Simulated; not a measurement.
# Cu2Eu3Mg2P4, r2SCAN: a self-consistent calculation at fixed positions

Program: an electronic-structure code (development build), plane waves with its own PAW datasets. The cell is a known structure type with other elements put in, then strained and with its atoms displaced. It was generated, and needn't be a real material.

## Input

Lengths are in Å, energies in eV and positions fractional. Keys for the starting density, mixing and convergence are left out.

```yaml
crystal:
  lattice:
    - [4.295131, 0.075688, 0.058274]
    - [-2.082018, 3.54835, 0.020697]
    - [0.213577, 0.2109, 15.124627]
  atoms:
    - { symbol: Cu, position: [0.325377, 0.680095, 0.137188] }
    - { symbol: Cu, position: [0.664456, 0.321831, 0.860675] }
    - { symbol: Eu, position: [0.010002, 0.027549, 0.002231] }
    - { symbol: Mg, position: [0.332662, 0.635497, 0.557906] }
    - { symbol: Mg, position: [0.670133, 0.353231, 0.43174] }
    - { symbol: Eu, position: [0.051825, 0.034067, 0.270814] }
    - { symbol: Eu, position: [0.999153, 0.979933, 0.726101] }
    - { symbol: P, position: [0.334716, 0.67296, 0.874504] }
    - { symbol: P, position: [0.657934, 0.307656, 0.134065] }
    - { symbol: P, position: [0.340888, 0.695036, 0.389576] }
    - { symbol: P, position: [0.643017, 0.333994, 0.608082] }
kpoints:
  mp_grid: { grid: [5, 5, 2], shift: [0.5, 0.5, 0.5] }
magnetization:
  spin_polarized: false
scf:
  occupations: { method: fermi_dirac, width: 0.042 }
  lower_state_search: standard
hamiltonian:
  pseudopotentials: { kind: paw }
  xc: r2scan
basis:
  ecutwfc: 500
```

## Result

- Free energy: -46481.0183 eV per cell, -4225.5471 eV per atom (its zero depends on the PAW datasets)
- Energy extrapolated to zero smearing: -46480.9502 eV per cell
- Valence electrons: 129
- k-points at the start of the run: 25
- Spin: not polarised

Electrons near each atom are the smooth valence density's integral over a sphere (radii in Å: Cu 1.40, Eu 1.40, Mg 1.40, P 1.39). The spheres may overlap, only waves up to 11 Å⁻¹ are summed, and the values aren't ionic charges.

| Atom | Electrons |
|---|---|
| Cu 1 | 18.67 |
| Cu 2 | 18.61 |
| Eu 3 | 14.71 |
| Mg 4 | 9.14 |
| Mg 5 | 9.13 |
| Eu 6 | 14.73 |
| Eu 7 | 14.71 |
| P 8 | 4.56 |
| P 9 | 4.61 |
| P 10 | 4.71 |
| P 11 | 4.67 |

Long-wave Fourier components of the smooth valence density, as its integral over the cell times exp(-iG·r), in electrons:

| h k l | d, Å | Re | Im |
|---|---|---|---|
| 0 0 1 | 15.116 | 17.2 | -0.94 |
| 0 0 2 | 7.558 | -5.85 | -0.17 |
| 0 0 3 | 5.039 | -13.5 | -0.92 |
| 0 0 4 | 3.779 | -9.88 | -0.31 |
| 1 0 0 | 3.741 | 4.54 | -4.98 |
| 1 0 1 | 3.663 | -13.3 | -0.79 |
| 1 -1 0 | 3.626 | 3.96 | -2.11 |
| 1 0 -1 | 3.600 | 24.6 | -0.46 |
| 0 1 0 | 3.583 | 5.35 | -3.08 |
| 1 -1 1 | 3.533 | 15.1 | 2.77 |
| 1 -1 -1 | 3.519 | -12.6 | -0.15 |
| 0 1 1 | 3.508 | 21.0 | -2.09 |
| 0 1 -1 | 3.466 | -4.73 | -1.05 |
| 1 0 2 | 3.404 | -39.5 | -0.08 |

This state isn't known to be the ground state.
